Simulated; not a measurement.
# Eu2Cl4, r2SCAN: a self-consistent calculation at fixed positions

Program: an electronic-structure code (development build), plane waves with its own PAW datasets. The cell is a known structure type with other elements put in, at an estimated volume. It was generated, and needn't be a real material.

## Input

Lengths are in Å, energies in eV and positions fractional. Keys for the starting density, mixing and convergence are left out.

```yaml
crystal:
  lattice:
    - [3.41944815, 3.41944815, 0.0]
    - [-3.41944815, 3.41944815, 0.0]
    - [0.0, 0.0, 6.83889631]
  atoms:
    - { symbol: Eu, position: [0.0, 0.0, 0.0], spin: 7.0 }
    - { symbol: Eu, position: [0.5, 0.5, 0.5], spin: 7.0 }
    - { symbol: Cl, position: [0.5, 0.0, 0.25] }
    - { symbol: Cl, position: [0.0, 0.5, 0.75] }
    - { symbol: Cl, position: [0.5, 0.0, 0.75] }
    - { symbol: Cl, position: [0.0, 0.5, 0.25] }
kpoints:
  mp_grid: { grid: [4, 4, 3], shift: [0.0, 0.0, 0.0] }
magnetization:
  spin_polarized: true
scf:
  occupations: { method: gaussian, width: 0.023 }
hamiltonian:
  pseudopotentials: { kind: paw }
  xc: r2scan
basis:
  ecutwfc: 500
```

## Result

- Free energy: -21910.9481 eV per cell, -3651.8247 eV per atom (its zero depends on the PAW datasets)
- Energy extrapolated to zero smearing: -21910.9481 eV per cell
- Valence electrons: 62
- k-points at the start of the run: 12
- Spin: collinear
- Total spin moment of the cell: about 14.0 μB

Electrons near each atom are the smooth valence density's integral over a sphere (radii in Å: Eu 1.40, Cl 1.28). The spheres may overlap, only waves up to 11 Å⁻¹ are summed, and the values aren't ionic charges. The spin moments are the program's own, from other spheres that don't overlap.

| Atom | Electrons | Spin moment, μB |
|---|---|---|
| Eu 1 | 14.80 | 6.89 |
| Eu 2 | 14.80 | 6.89 |
| Cl 3 | 6.30 | -0.02 |
| Cl 4 | 6.30 | -0.02 |
| Cl 5 | 6.30 | -0.02 |
| Cl 6 | 6.30 | -0.02 |

Long-wave Fourier components of the smooth valence density, as the integral over the cell of the density times exp(-iG·r), in electrons:

| h k l | d, Å | Re | Im |
|---|---|---|---|
| 0 1 1 | 3.948 | 23.8 | 0.00 |
| 0 1 -1 | 3.948 | 23.8 | 0.00 |
| 1 0 1 | 3.948 | 23.8 | 0.00 |
| 1 0 -1 | 3.948 | 23.8 | 0.00 |
| 0 0 2 | 3.419 | 4.92 | 0.00 |
| 1 1 0 | 3.419 | 4.92 | 0.00 |
| 1 -1 0 | 3.419 | 4.92 | 0.00 |
| 1 1 2 | 2.418 | 25.5 | 0.00 |
| 1 1 -2 | 2.418 | 25.5 | 0.00 |
| 1 -1 2 | 2.418 | 25.5 | 0.00 |
| 1 -1 -2 | 2.418 | 25.5 | 0.00 |
| 0 2 0 | 2.418 | 25.5 | 0.00 |
| 2 0 0 | 2.418 | 25.5 | 0.00 |
| 0 1 3 | 2.062 | 12.8 | 0.00 |

This state isn't known to be the ground state.
